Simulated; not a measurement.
# F6ZrV, a composed functional: a self-consistent calculation at fixed positions

Program: an electronic-structure code (development build), plane waves with its own PAW datasets. The cell matches entry 1532182 of the Crystallography Open Database, at 0.961 times its volume per atom.

## Input

Lengths are in Å, energies in eV and positions fractional. Keys for the starting density, mixing and convergence are left out.

```yaml
crystal:
  lattice:
    - [0.0, 4.00634074, 4.00634074]
    - [4.00634074, 0.0, 4.00634074]
    - [4.00634074, 4.00634074, 0.0]
  atoms:
    - { symbol: F, position: [0.24575, 0.75425, 0.24575] }
    - { symbol: F, position: [0.24575, 0.75425, 0.75425] }
    - { symbol: F, position: [0.75425, 0.24575, 0.75425] }
    - { symbol: F, position: [0.75425, 0.24575, 0.24575] }
    - { symbol: F, position: [0.24575, 0.24575, 0.75425] }
    - { symbol: F, position: [0.75425, 0.75425, 0.24575] }
    - { symbol: Zr, position: [0.0, 0.0, 0.0] }
    - { symbol: V, position: [0.5, 0.5, 0.5] }
kpoints:
  mp_grid: { grid: [4, 4, 4], shift: [0.0, 0.0, 0.0] }
magnetization:
  spin_polarized: false
scf:
  occupations: { method: tetrahedron }
  lower_state_search: "off"
hamiltonian:
  pseudopotentials: { kind: paw }
  xc: { exchange: rpw86, correlation: pbe }
basis:
  ecutwfc: 420
```

## Result

- Free energy: -12057.4170 eV per cell, -1507.1771 eV per atom (its zero depends on the PAW datasets)
- Valence electrons: 67
- k-points at the start of the run: 8
- Spin: not polarised

Electrons near each atom are the smooth valence density's integral over a sphere (radii in Å: F 0.96, Zr 1.40, V 1.40). The spheres may overlap, only waves up to 11 Å⁻¹ are summed, and the values aren't ionic charges.

| Atom | Electrons |
|---|---|
| F 1 | 6.77 |
| F 2 | 6.77 |
| F 3 | 6.77 |
| F 4 | 6.77 |
| F 5 | 6.77 |
| F 6 | 6.77 |
| Zr 7 | 10.84 |
| V 8 | 12.35 |

Long-wave Fourier components of the smooth valence density, as its integral over the cell times exp(-iG·r), in electrons:

| h k l | d, Å | Re | Im |
|---|---|---|---|
| 0 0 1 | 4.626 | -1.01 | 0.00 |
| 0 1 0 | 4.626 | -1.01 | 0.00 |
| 1 0 0 | 4.626 | -1.01 | 0.00 |
| 1 1 1 | 4.626 | -1.01 | 0.00 |
| 0 1 1 | 4.006 | 29.6 | 0.00 |
| 1 0 1 | 4.006 | 29.6 | 0.00 |
| 1 1 0 | 4.006 | 29.6 | 0.00 |
| 0 1 -1 | 2.833 | 2.85 | 0.00 |
| 1 0 -1 | 2.833 | 2.85 | 0.00 |
| 1 1 2 | 2.833 | 2.85 | 0.00 |
| 1 2 1 | 2.833 | 2.85 | 0.00 |
| 1 -1 0 | 2.833 | 2.85 | 0.00 |
| 2 1 1 | 2.833 | 2.85 | 0.00 |
| 0 1 2 | 2.416 | -2.83 | 0.00 |

This state isn't known to be the ground state.
